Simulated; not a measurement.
# Bi2Br2O2, r2SCAN: a self-consistent calculation at fixed positions

Program: an electronic-structure code (development build), plane waves with its own PAW datasets. The cell is a known structure type with other elements put in, then strained and with its atoms displaced. It was generated, and needn't be a real material.

## Input

Lengths are in Å, energies in eV and positions fractional. Keys for the starting density, mixing and convergence are left out.

```yaml
crystal:
  lattice:
    - [4.096756, 9.6e-05, 0.00444]
    - [9.6e-05, 4.090184, -0.000939]
    - [0.008523, -0.001802, 7.837263]
  atoms:
    - { symbol: Bi, position: [0.991085, 0.50773, 0.180627] }
    - { symbol: Bi, position: [0.509383, 0.001038, 0.824694] }
    - { symbol: Br, position: [0.014909, 0.489911, 0.618774] }
    - { symbol: Br, position: [0.489071, 0.999066, 0.376554] }
    - { symbol: O, position: [0.001069, 0.003831, 0.999027] }
    - { symbol: O, position: [0.494181, 0.498679, 0.99865] }
kpoints:
  mp_grid: { grid: [5, 5, 3], shift: [0.0, 0.0, 0.5] }
magnetization:
  spin_polarized: false
scf:
  occupations: { method: fermi_dirac }
  lower_state_search: "off"
hamiltonian:
  pseudopotentials: { kind: paw }
  xc: r2scan
basis:
  ecutwfc: 500
```

## Result

- Free energy: -31546.2336 eV per cell, -5257.7056 eV per atom (its zero depends on the PAW datasets)
- Energy extrapolated to zero smearing: -31546.2336 eV per cell
- Valence electrons: 56
- k-points at the start of the run: 38
- Spin: not polarised

Electrons near each atom are the smooth valence density's integral over a sphere (radii in Å: Bi 1.40, Br 1.40, O 0.95). The spheres may overlap, only waves up to 11 Å⁻¹ are summed, and the values aren't ionic charges.

| Atom | Electrons |
|---|---|
| Bi 1 | 12.40 |
| Bi 2 | 12.41 |
| Br 3 | 6.08 |
| Br 4 | 6.08 |
| O 5 | 5.56 |
| O 6 | 5.56 |

Long-wave Fourier components of the smooth valence density, as its integral over the cell times exp(-iG·r), in electrons:

| h k l | d, Å | Re | Im |
|---|---|---|---|
| 0 0 1 | 7.837 | 14.2 | -0.23 |
| 1 0 0 | 4.097 | 0.00 | 0.22 |
| 0 0 2 | 3.919 | -1.41 | 0.55 |
| 1 0 1 | 3.634 | -0.30 | -10.6 |
| 1 0 -1 | 3.627 | -0.40 | 12.0 |
| 0 1 -1 | 3.627 | -0.28 | -11.1 |
| 0 1 1 | 3.625 | 1.00 | 11.4 |
| 1 1 0 | 2.895 | -11.6 | 0.37 |
| 1 -1 0 | 2.894 | -11.5 | 0.07 |
| 1 0 2 | 2.835 | -0.31 | -17.3 |
| 0 1 -2 | 2.830 | 0.09 | -16.9 |
| 0 1 2 | 2.829 | 0.34 | 16.2 |
| 1 0 -2 | 2.829 | -0.12 | 15.8 |
| 1 -1 1 | 2.717 | 4.32 | 0.09 |

This state isn't known to be the ground state.
